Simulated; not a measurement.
# SbO6EuBa2, r2SCAN: a self-consistent calculation at fixed positions

Program: an electronic-structure code (development build), plane waves with its own PAW datasets. The cell is strained, with displaced atoms. It was generated, and needn't be a real material.

## Input

Lengths are in Å, energies in eV and positions fractional. Keys for the starting density, mixing and convergence are left out.

```yaml
crystal:
  lattice:
    - [-0.054872, 4.237075, 4.195699]
    - [4.122952, -0.048021, 4.188848]
    - [4.062561, 4.169833, 0.01237]
  atoms:
    - { symbol: Sb, position: [0.956992, 0.971087, 0.043555] }
    - { symbol: O, position: [0.749438, 0.217479, 0.271972] }
    - { symbol: O, position: [0.288916, 0.763335, 0.218001] }
    - { symbol: O, position: [0.231061, 0.762749, 0.794462] }
    - { symbol: O, position: [0.769479, 0.218218, 0.777013] }
    - { symbol: O, position: [0.225699, 0.229795, 0.747692] }
    - { symbol: O, position: [0.752816, 0.785845, 0.251608] }
    - { symbol: Eu, position: [0.496974, 0.523339, 0.484501] }
    - { symbol: Ba, position: [0.240842, 0.275718, 0.256684] }
    - { symbol: Ba, position: [0.749904, 0.778456, 0.747828] }
kpoints:
  mp_grid: { grid: [4, 4, 4], shift: [0.5, 0.5, 0.0] }
magnetization:
  spin_polarized: true
scf:
  occupations: { method: fermi_dirac, width: 0.0645 }
hamiltonian:
  pseudopotentials: { kind: paw }
  xc: r2scan
basis:
  ecutwfc: 500
```

## Result

- Free energy: -30627.6866 eV per cell, -3062.7687 eV per atom (its zero depends on the PAW datasets)
- Energy extrapolated to zero smearing: -30627.6848 eV per cell
- Valence electrons: 88
- k-points at the start of the run: 32
- Spin: collinear
- Total spin moment of the cell: about 6.0 μB

Electrons near each atom are the smooth valence density's integral over a sphere (radii in Å: Sb 1.40, O 0.95, Eu 1.40, Ba 1.40). The spheres may overlap, only waves up to 11 Å⁻¹ are summed, and the values aren't ionic charges. The spin moments are the program's own, from other spheres that don't overlap.

| Atom | Electrons | Spin moment, μB |
|---|---|---|
| Sb 1 | 14.79 | 0.00 |
| O 2 | 5.80 | -0.01 |
| O 3 | 5.77 | -0.04 |
| O 4 | 5.81 | -0.02 |
| O 5 | 5.78 | -0.01 |
| O 6 | 5.66 | -0.03 |
| O 7 | 6.10 | -0.01 |
| Eu 8 | 15.16 | 5.75 |
| Ba 9 | 7.38 | 0.00 |
| Ba 10 | 7.39 | 0.00 |

Long-wave Fourier components of the smooth valence density, as its integral over the cell times exp(-iG·r), in electrons:

| h k l | d, Å | Re | Im |
|---|---|---|---|
| 1 0 0 | 4.873 | -0.70 | 2.95 |
| 0 1 0 | 4.862 | 3.59 | 3.91 |
| 1 1 1 | 4.788 | 2.67 | 2.29 |
| 0 0 1 | 4.769 | 0.44 | -4.28 |
| 1 0 1 | 4.226 | 22.7 | 2.18 |
| 1 1 0 | 4.186 | 21.6 | 4.50 |
| 0 1 1 | 4.119 | 22.8 | 2.22 |
| 1 -1 0 | 2.991 | 16.0 | 6.99 |
| 2 1 1 | 2.981 | 15.9 | 4.49 |
| 0 1 -1 | 2.967 | 14.7 | 2.98 |
| 1 2 1 | 2.938 | 15.6 | -0.77 |
| 1 0 -1 | 2.934 | 14.2 | -0.76 |
| 1 1 2 | 2.910 | 15.6 | 2.31 |
| 2 0 1 | 2.563 | 0.44 | 1.33 |

This state isn't known to be the ground state.
